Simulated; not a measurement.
# RbZn4As3, a composed functional: a self-consistent calculation at fixed positions

Program: an electronic-structure code (development build), plane waves with its own PAW datasets. The cell is a known structure type with other elements put in, at an estimated volume, with no exact symmetry. It was generated, and needn't be a real material.

## Input

Lengths are in Å, energies in eV and positions fractional. Keys for the starting density, mixing and convergence are left out.

```yaml
crystal:
  lattice:
    - [4.13466661, -0.01683618, -0.00629432]
    - [-0.01683618, 4.12333882, 0.03073733]
    - [-0.01561408, 0.0762432, 10.34744733]
  atoms:
    - { symbol: Rb, position: [0.973375, 0.05225, 0.493035] }
    - { symbol: Zn, position: [0.978892, 0.539086, 0.15549] }
    - { symbol: Zn, position: [0.493451, 0.970031, 0.156084] }
    - { symbol: Zn, position: [0.011448, 0.47674, 0.845143] }
    - { symbol: Zn, position: [0.485656, 0.987199, 0.839704] }
    - { symbol: As, position: [0.514819, 0.477051, 0.262067] }
    - { symbol: As, position: [0.525311, 0.439394, 0.720017] }
    - { symbol: As, position: [0.976584, 0.971198, 0.988376] }
kpoints:
  mp_grid: { grid: [3, 3, 1], shift: [0, 0, 0] }
magnetization:
  spin_polarized: false
scf:
  occupations: { method: cold, width: 0.0186 }
hamiltonian:
  pseudopotentials: { kind: paw }
  xc:
    exchange: pbe
    correlation: pbe
    exx: { coeff: 0.362, omega: 0.287 }
basis:
  ecutwfc: 420
```

## Result

The hybrid ran on the mesh above. Its free energy and density were then corrected to a 4×5×2 mesh, by adding the change that a PBE run showed between the two meshes.

- Free energy: -31122.3396 eV per cell, -3890.2925 eV per atom (its zero depends on the PAW datasets)
- Valence electrons: 102
- k-points at the start of the run: 5
- Spin: not polarised

Electrons near each atom are the smooth valence density's integral over a sphere (radii in Å: Rb 1.40, Zn 1.40, As 1.40). The spheres may overlap, only waves up to 11 Å⁻¹ are summed, and the values aren't ionic charges.

| Atom | Electrons |
|---|---|
| Rb 1 | 7.45 |
| Zn 2 | 11.49 |
| Zn 3 | 11.44 |
| Zn 4 | 11.39 |
| Zn 5 | 11.45 |
| As 6 | 14.43 |
| As 7 | 14.33 |
| As 8 | 14.38 |

Long-wave Fourier components of the smooth valence density, as its integral over the cell times exp(-iG·r), in electrons:

| h k l | d, Å | Re | Im |
|---|---|---|---|
| 0 0 1 | 10.347 | 27.9 | 0.67 |
| 0 0 2 | 5.173 | -21.7 | -0.56 |
| 1 0 0 | 4.135 | -6.58 | 5.07 |
| 0 1 0 | 4.123 | -5.83 | -2.38 |
| 0 1 1 | 3.850 | 15.3 | 8.31 |
| 1 0 -1 | 3.843 | 8.33 | -0.77 |
| 1 0 1 | 3.836 | 10.7 | 0.82 |
| 0 1 -1 | 3.811 | 2.82 | 5.07 |
| 0 0 3 | 3.449 | -21.1 | 2.56 |
| 0 1 2 | 3.248 | 36.3 | 8.03 |
| 1 0 -2 | 3.234 | 33.5 | -4.45 |
| 1 0 2 | 3.225 | 37.8 | 4.47 |
| 0 1 -2 | 3.201 | 30.6 | 0.71 |
| 1 -1 0 | 2.931 | -0.65 | -6.07 |

This state isn't known to be the ground state.
